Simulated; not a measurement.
# Sc5N5, r2SCAN: a self-consistent calculation at fixed positions

Program: an electronic-structure code (development build), plane waves with its own PAW datasets. The cell is a slab in vacuum. It was generated, and needn't be a real material.

## Input

Lengths are in Å, energies in eV and positions fractional. Keys for the starting density, mixing and convergence are left out.

```yaml
crystal:
  lattice:
    - [3.218715, 0.0, 0.0]
    - [1.60092, -2.773042, 0.0]
    - [0.0, 0.0, 28.5818377]
  atoms:
    - { symbol: Sc, position: [0.606645, 0.599873, 0.29739166] }
    - { symbol: Sc, position: [0.987601, 0.908612, 0.38573291] }
    - { symbol: Sc, position: [0.274203, 0.23379, 0.47102839] }
    - { symbol: Sc, position: [0.548753, 0.602061, 0.57126253] }
    - { symbol: Sc, position: [0.876082, 0.939287, 0.65906087] }
    - { symbol: "N", position: [0.267364, 0.228466, 0.33814773] }
    - { symbol: "N", position: [0.616191, 0.553508, 0.43188569] }
    - { symbol: "N", position: [0.897321, 0.926825, 0.52020817] }
    - { symbol: "N", position: [0.176399, 0.31727, 0.60766335] }
    - { symbol: "N", position: [0.500648, 0.665781, 0.70260835] }
kpoints:
  mp_grid: { grid: [6, 6, 1], shift: [0.0, 0.0, 0.0] }
magnetization:
  spin_polarized: false
scf:
  occupations: { method: fermi_dirac }
  lower_state_search: "off"
hamiltonian:
  pseudopotentials: { kind: paw }
  xc: r2scan
efield:
  axis: 3
  dipole_correction: true
basis:
  ecutwfc: 500
```

## Result

- Free energy: -12640.7715 eV per cell, -1264.0771 eV per atom (its zero depends on the PAW datasets)
- Energy extrapolated to zero smearing: -12640.6423 eV per cell
- Valence electrons: 80
- k-points at the start of the run: 20
- Spin: not polarised

Electrons near each atom are the smooth valence density's integral over a sphere (radii in Å: Sc 1.40, N 1.02). The spheres may overlap, only waves up to 11 Å⁻¹ are summed, and the values aren't ionic charges.

| Atom | Electrons |
|---|---|
| Sc 1 | 9.75 |
| Sc 2 | 9.93 |
| Sc 3 | 9.97 |
| Sc 4 | 10.02 |
| Sc 5 | 9.81 |
| N 6 | 4.97 |
| N 7 | 5.00 |
| N 8 | 4.82 |
| N 9 | 4.98 |
| N 10 | 4.50 |

Long-wave Fourier components of the smooth valence density, as its integral over the cell times exp(-iG·r), in electrons:

| h k l | d, Å | Re | Im |
|---|---|---|---|
| 0 0 1 | 28.582 | -55.3 | -3.45 |
| 0 0 2 | 14.291 | 7.62 | 1.66 |
| 0 0 3 | 9.527 | 17.4 | 1.95 |
| 0 0 4 | 7.146 | -8.84 | -1.19 |
| 0 0 5 | 5.716 | -6.26 | -3.00 |
| 0 0 6 | 4.764 | 4.98 | 4.47 |
| 0 0 7 | 4.083 | 6.08 | -1.48 |
| 0 0 8 | 3.573 | -8.81 | -0.59 |
| 0 0 9 | 3.176 | 0.88 | -3.18 |
| 0 0 10 | 2.858 | 5.11 | 10.1 |
| 1 0 0 | 2.788 | -2.84 | 2.13 |
| 1 1 0 | 2.780 | 4.25 | -4.01 |
| 1 0 1 | 2.774 | -1.58 | 1.86 |
| 1 0 -1 | 2.774 | 1.99 | -0.80 |

This state isn't known to be the ground state.
